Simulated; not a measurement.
# Cu2S8Ir4, r2SCAN: a self-consistent calculation at fixed positions

Program: an electronic-structure code (development build), plane waves with its own PAW datasets. The cell is a crystal's, with a point defect. It was generated, and needn't be a real material.

## Input

Lengths are in Å, energies in eV and positions fractional. Keys for the starting density, mixing and convergence are left out.

```yaml
crystal:
  lattice:
    - [0.121251, 4.96535, 4.892005]
    - [4.962737, 0.048086, 4.965169]
    - [5.051424, 5.127201, -0.040601]
  atoms:
    - { symbol: Cu, position: [0.994356, 0.007836, 0.001516] }
    - { symbol: Cu, position: [0.248046, 0.246668, 0.255874] }
    - { symbol: S, position: [0.622171, 0.628707, 0.63024] }
    - { symbol: Ir, position: [0.127806, 0.62381, 0.627166] }
    - { symbol: Ir, position: [0.618142, 0.632794, 0.12342] }
    - { symbol: Ir, position: [0.620623, 0.129874, 0.628279] }
    - { symbol: S, position: [0.391692, 0.380278, 0.385175] }
    - { symbol: S, position: [0.409498, 0.855687, 0.861988] }
    - { symbol: S, position: [0.385628, 0.380186, 0.848903] }
    - { symbol: S, position: [0.860206, 0.405595, 0.872546] }
    - { symbol: Ir, position: [0.848519, 0.386962, 0.385876] }
    - { symbol: S, position: [0.865535, 0.866829, 0.866186] }
    - { symbol: S, position: [0.384348, 0.847313, 0.382818] }
    - { symbol: S, position: [0.862124, 0.866501, 0.411557] }
kpoints:
  mp_grid: { grid: [3, 3, 3], shift: [0.5, 0.0, 0.5] }
magnetization:
  spin_polarized: false
scf:
  occupations: { method: methfessel_paxton, width: 0.1442 }
  lower_state_search: "off"
hamiltonian:
  pseudopotentials: { kind: paw }
  xc: r2scan
basis:
  ecutwfc: 500
```

## Result

- Free energy: -68304.7841 eV per cell, -4878.9132 eV per atom (its zero depends on the PAW datasets)
- Energy extrapolated to zero smearing: -68304.7827 eV per cell
- Valence electrons: 154
- k-points at the start of the run: 14
- Spin: not polarised

Electrons near each atom are the smooth valence density's integral over a sphere (radii in Å: Cu 1.40, S 1.32, Ir 1.40). The spheres may overlap, only waves up to 11 Å⁻¹ are summed, and the values aren't ionic charges.

| Atom | Electrons |
|---|---|
| Cu 1 | 18.63 |
| Cu 2 | 18.90 |
| S 3 | 5.45 |
| Ir 4 | 16.18 |
| Ir 5 | 16.28 |
| Ir 6 | 16.32 |
| S 7 | 5.56 |
| S 8 | 5.53 |
| S 9 | 5.47 |
| S 10 | 5.48 |
| Ir 11 | 16.18 |
| S 12 | 5.54 |
| S 13 | 5.48 |
| S 14 | 5.45 |

Long-wave Fourier components of the smooth valence density, as its integral over the cell times exp(-iG·r), in electrons:

| h k l | d, Å | Re | Im |
|---|---|---|---|
| 0 0 1 | 5.851 | -5.99 | -7.47 |
| 1 1 1 | 5.789 | -19.8 | -5.70 |
| 0 1 0 | 5.716 | -5.38 | -8.58 |
| 1 0 0 | 5.604 | 6.17 | 6.41 |
| 1 0 1 | 5.018 | 0.52 | 0.98 |
| 1 1 0 | 4.948 | 0.99 | -0.72 |
| 0 1 1 | 4.943 | 1.56 | 18.2 |
| 1 1 2 | 3.598 | 48.2 | -2.07 |
| 0 1 -1 | 3.564 | 31.5 | 1.17 |
| 1 2 1 | 3.510 | 47.7 | -0.87 |
| 1 0 -1 | 3.484 | 15.2 | -0.09 |
| 2 1 1 | 3.483 | 31.4 | 0.23 |
| 1 -1 0 | 3.449 | 15.2 | -0.13 |
| 1 0 2 | 3.071 | 18.3 | 29.4 |

This state isn't known to be the ground state.
